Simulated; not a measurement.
# S2CuSc, a composed functional: a self-consistent calculation at fixed positions

Program: an electronic-structure code (development build), plane waves with its own PAW datasets. The cell is strained, with displaced atoms. It was generated, and needn't be a real material.

## Input

Lengths are in Å, energies in eV and positions fractional. Keys for the starting density, mixing and convergence are left out.

```yaml
crystal:
  lattice:
    - [1.915261, 3.314744, -0.001652]
    - [-1.9175, 3.316036, -0.001687]
    - [5.8e-05, -0.003149, 6.250748]
  atoms:
    - { symbol: S, position: [0.283801, 0.339547, 0.777551] }
    - { symbol: S, position: [0.670353, 0.636489, 0.256793] }
    - { symbol: Cu, position: [0.291389, 0.393624, 0.427744] }
    - { symbol: Sc, position: [0.974601, 0.031306, 0.990376] }
kpoints:
  mp_grid: { grid: [5, 5, 3], shift: [0.5, 0.0, 0.5] }
magnetization:
  spin_polarized: false
scf:
  occupations: { method: fermi_dirac }
  lower_state_search: "off"
hamiltonian:
  pseudopotentials: { kind: paw }
  xc: { exchange: rpw86, correlation: pbe }
basis:
  ecutwfc: 420
```

## Result

- Free energy: -10647.0076 eV per cell, -2661.7519 eV per atom (its zero depends on the PAW datasets)
- Energy extrapolated to zero smearing: -10647.0071 eV per cell
- Valence electrons: 42
- k-points at the start of the run: 38
- Spin: not polarised

Electrons near each atom are the smooth valence density's integral over a sphere (radii in Å: S 1.32, Cu 1.40, Sc 1.40). The spheres may overlap, only waves up to 11 Å⁻¹ are summed, and the values aren't ionic charges.

| Atom | Electrons |
|---|---|
| S 1 | 5.49 |
| S 2 | 5.44 |
| Cu 3 | 18.60 |
| Sc 4 | 9.46 |

Long-wave Fourier components of the smooth valence density, as the integral over the cell of the density times exp(-iG·r), in electrons:

| h k l | d, Å | Re | Im |
|---|---|---|---|
| 0 0 1 | 6.251 | -5.98 | -7.22 |
| 0 1 0 | 3.319 | -9.00 | -11.0 |
| 1 0 0 | 3.317 | 0.64 | -13.9 |
| 1 1 0 | 3.315 | -2.58 | 12.9 |
| 0 0 2 | 3.125 | 10.1 | 13.7 |
| 0 1 -1 | 2.932 | 15.8 | 0.65 |
| 0 1 1 | 2.931 | 16.2 | 12.0 |
| 1 0 -1 | 2.931 | 10.8 | 10.3 |
| 1 1 -1 | 2.930 | 9.28 | -13.7 |
| 1 0 1 | 2.930 | 7.89 | 15.6 |
| 1 1 1 | 2.928 | 12.6 | -9.76 |
| 0 1 -2 | 2.276 | -6.41 | 1.84 |
| 1 0 -2 | 2.275 | -6.28 | -4.56 |
| 1 1 -2 | 2.275 | 12.5 | 11.0 |

This state isn't known to be the ground state.
